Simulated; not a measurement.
# Sn2Se2Sb3, PBE: a self-consistent calculation at fixed positions

Program: an electronic-structure code (development build), plane waves with its own PAW datasets. The cell is disordered. It was generated, and needn't be a real material.

## Input

Lengths are in Å, energies in eV and positions fractional. Keys for the starting density, mixing and convergence are left out.

```yaml
crystal:
  lattice:
    - [6.124945, 0.397462, -0.341245]
    - [-0.116264, 6.327082, 0.517578]
    - [0.268356, 0.339728, 4.505966]
  atoms:
    - { symbol: Sn, position: [0.060511, 0.231941, 0.822555] }
    - { symbol: Se, position: [0.938318, 0.621015, 0.048882] }
    - { symbol: Se, position: [0.621084, 0.183377, 0.020099] }
    - { symbol: Sb, position: [0.446325, 0.404178, 0.478884] }
    - { symbol: Sb, position: [0.770204, 0.934533, 0.565917] }
    - { symbol: Sb, position: [0.411548, 0.707226, 0.922633] }
    - { symbol: Sn, position: [0.268201, 0.986334, 0.369646] }
kpoints:
  mp_grid: { grid: [3, 3, 4], shift: [0.5, 0.5, 0.5] }
magnetization:
  spin_polarized: false
scf:
  occupations: { method: fermi_dirac }
  lower_state_search: "off"
hamiltonian:
  pseudopotentials: { kind: paw }
  xc: pbe
basis:
  ecutwfc: 420
```

## Result

- Free energy: -42438.5512 eV per cell, -6062.6502 eV per atom (its zero depends on the PAW datasets)
- Energy extrapolated to zero smearing: -42438.4950 eV per cell
- Valence electrons: 105
- k-points at the start of the run: 18
- Spin: not polarised

Electrons near each atom are the smooth valence density's integral over a sphere (radii in Å: Sn 1.40, Se 1.40, Sb 1.40). The spheres may overlap, only waves up to 11 Å⁻¹ are summed, and the values aren't ionic charges.

| Atom | Electrons |
|---|---|
| Sn 1 | 12.18 |
| Se 2 | 14.84 |
| Se 3 | 15.05 |
| Sb 4 | 13.10 |
| Sb 5 | 13.01 |
| Sb 6 | 13.08 |
| Sn 7 | 12.27 |

Long-wave Fourier components of the smooth valence density, as its integral over the cell times exp(-iG·r), in electrons:

| h k l | d, Å | Re | Im |
|---|---|---|---|
| 0 1 0 | 6.268 | 6.47 | -3.78 |
| 1 0 0 | 6.142 | -8.78 | 0.73 |
| 1 1 0 | 4.479 | 0.96 | 8.86 |
| 0 0 1 | 4.472 | 11.5 | 4.50 |
| 1 -1 0 | 4.300 | -1.14 | -0.51 |
| 0 1 1 | 3.940 | -9.31 | 2.89 |
| 1 0 1 | 3.619 | 4.04 | 10.9 |
| 1 0 -1 | 3.611 | 10.5 | 2.85 |
| 0 1 -1 | 3.400 | -14.4 | 3.03 |
| 1 1 1 | 3.359 | 0.01 | -2.44 |
| 1 -1 -1 | 3.275 | -3.23 | -9.28 |
| 0 2 0 | 3.134 | -5.14 | -9.39 |
| 2 0 0 | 3.071 | 8.69 | 8.86 |
| 1 1 -1 | 3.001 | -7.85 | -6.32 |

This state isn't known to be the ground state.
